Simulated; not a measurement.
# KO2H2, PBE: a self-consistent calculation at fixed positions

Program: an electronic-structure code (development build), plane waves with its own PAW datasets. The system is an isolated atom, molecule or cluster in a periodic box.

## Input

Lengths are in Å, energies in eV and positions fractional. Keys for the starting density, mixing and convergence are left out.

```yaml
crystal:
  lattice:
    - [10.41065, 0.0, 0.0]
    - [0.0, 14.173397, 0.0]
    - [0.0, 0.0, 14.856266]
  atoms:
    - { symbol: K, position: [0.513547486, 0.537088757, 0.52568644] }
    - { symbol: O, position: [0.533963172, 0.417724632, 0.673420872] }
    - { symbol: H, position: [0.521470637, 0.342313607, 0.655040565] }
    - { symbol: O, position: [0.48266673, 0.657686393, 0.383602173] }
    - { symbol: H, position: [0.466036828, 0.623720957, 0.326579128] }
kpoints:
  mp_grid: { grid: [1, 1, 1], shift: [0.0, 0.0, 0.0] }
magnetization:
  spin_polarized: true
scf:
  occupations: { method: gaussian, width: 0.0119 }
hamiltonian:
  pseudopotentials: { kind: paw }
  xc: pbe
basis:
  ecutwfc: 420
```

## Result

- Free energy: -2701.7006 eV per cell, -540.3401 eV per atom (its zero depends on the PAW datasets)
- Energy extrapolated to zero smearing: -2701.6989 eV per cell
- Valence electrons: 23
- k-points at the start of the run: 1
- Spin: collinear
- Total spin moment of the cell: about -1.0 μB

Electrons near each atom are the smooth valence density's integral over a sphere (radii in Å: K 1.40, O 0.95, H 0.66). The spheres may overlap, only waves up to 11 Å⁻¹ are summed, and the values aren't ionic charges. The spin moments are the program's own, from other spheres that don't overlap.

| Atom | Electrons | Spin moment, μB |
|---|---|---|
| K 1 | 7.79 | 0.00 |
| O 2 | 5.50 | -0.21 |
| H 3 | 0.77 | 0.01 |
| O 4 | 5.61 | -0.16 |
| H 5 | 1.01 | 0.00 |

Long-wave Fourier components of the smooth valence density, as its integral over the cell times exp(-iG·r), in electrons:

| h k l | d, Å | Re | Im |
|---|---|---|---|
| 0 0 1 | 14.856 | -16.6 | 2.65 |
| 0 1 0 | 14.173 | -18.0 | 3.97 |
| 1 0 0 | 10.411 | -21.9 | 1.27 |
| 0 1 1 | 10.255 | 20.3 | -7.90 |
| 0 1 -1 | 10.255 | 6.15 | -0.52 |
| 1 0 1 | 8.526 | 13.9 | -3.18 |
| 1 0 -1 | 8.526 | 17.8 | 1.72 |
| 1 1 0 | 8.390 | 18.4 | -5.22 |
| 1 -1 0 | 8.390 | 15.8 | 2.49 |
| 0 0 2 | 7.428 | 3.68 | -1.32 |
| 1 1 1 | 7.306 | -18.5 | 8.51 |
| 1 1 -1 | 7.306 | -8.05 | 1.29 |
| 1 -1 1 | 7.306 | -3.75 | 0.09 |
| 1 -1 -1 | 7.306 | -20.1 | -6.52 |

This state isn't known to be the ground state.
